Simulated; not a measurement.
# LiBa2OsO6, PBE: a self-consistent calculation at fixed positions

Program: an electronic-structure code (development build), plane waves with its own PAW datasets. The cell is strained, with displaced atoms. It was generated, and needn't be a real material.

## Input

Lengths are in Å, energies in eV and positions fractional. Keys for the starting density, mixing and convergence are left out.

```yaml
crystal:
  lattice:
    - [-0.014838, 4.147694, 4.085185]
    - [4.090081, -0.004461, 4.074808]
    - [4.030069, 4.077305, 0.055551]
  atoms:
    - { symbol: Li, position: [0.504968, 0.491247, 0.498369] }
    - { symbol: Ba, position: [0.249602, 0.246541, 0.254407] }
    - { symbol: Ba, position: [0.747302, 0.753443, 0.750008] }
    - { symbol: Os, position: [0.999215, 0.007291, 0.995094] }
    - { symbol: O, position: [0.774342, 0.230518, 0.228094] }
    - { symbol: O, position: [0.239746, 0.763504, 0.232464] }
    - { symbol: O, position: [0.233758, 0.773203, 0.768333] }
    - { symbol: O, position: [0.755304, 0.240262, 0.770847] }
    - { symbol: O, position: [0.232546, 0.219606, 0.774208] }
    - { symbol: O, position: [0.759372, 0.775637, 0.226071] }
kpoints:
  mp_grid: { grid: [4, 4, 4], shift: [0.5, 0.0, 0.0] }
magnetization:
  spin_polarized: false
scf:
  occupations: { method: fermi_dirac }
  lower_state_search: "off"
hamiltonian:
  pseudopotentials: { kind: paw }
  xc: pbe
basis:
  ecutwfc: 420
```

## Result

- Free energy: -26898.6026 eV per cell, -2689.8603 eV per atom (its zero depends on the PAW datasets)
- Energy extrapolated to zero smearing: -26898.5235 eV per cell
- Valence electrons: 75
- k-points at the start of the run: 32
- Spin: not polarised

Electrons near each atom are the smooth valence density's integral over a sphere (radii in Å: Li 1.40, Ba 1.40, Os 1.40, O 0.95). The spheres may overlap, only waves up to 11 Å⁻¹ are summed, and the values aren't ionic charges.

| Atom | Electrons |
|---|---|
| Li 1 | 2.97 |
| Ba 2 | 7.38 |
| Ba 3 | 7.38 |
| Os 4 | 16.18 |
| O 5 | 5.72 |
| O 6 | 5.66 |
| O 7 | 5.70 |
| O 8 | 5.68 |
| O 9 | 5.76 |
| O 10 | 5.68 |

Long-wave Fourier components of the smooth valence density, as its integral over the cell times exp(-iG·r), in electrons:

| h k l | d, Å | Re | Im |
|---|---|---|---|
| 1 0 0 | 4.745 | 12.5 | 0.14 |
| 0 1 0 | 4.729 | 14.2 | -0.61 |
| 1 1 1 | 4.723 | 13.4 | -0.16 |
| 0 0 1 | 4.637 | 13.8 | 0.30 |
| 1 0 1 | 4.114 | 13.1 | 0.46 |
| 0 1 1 | 4.067 | 13.4 | 0.04 |
| 1 1 0 | 4.052 | 13.4 | -1.26 |
| 1 -1 0 | 2.919 | 8.33 | 0.31 |
| 2 1 1 | 2.910 | 8.24 | -1.10 |
| 1 2 1 | 2.887 | 8.52 | -0.64 |
| 1 1 2 | 2.866 | 8.18 | 0.75 |
| 0 1 -1 | 2.863 | 8.29 | -0.80 |
| 1 0 -1 | 2.854 | 8.17 | 0.17 |
| 2 0 1 | 2.496 | 5.02 | 0.32 |

This state isn't known to be the ground state.
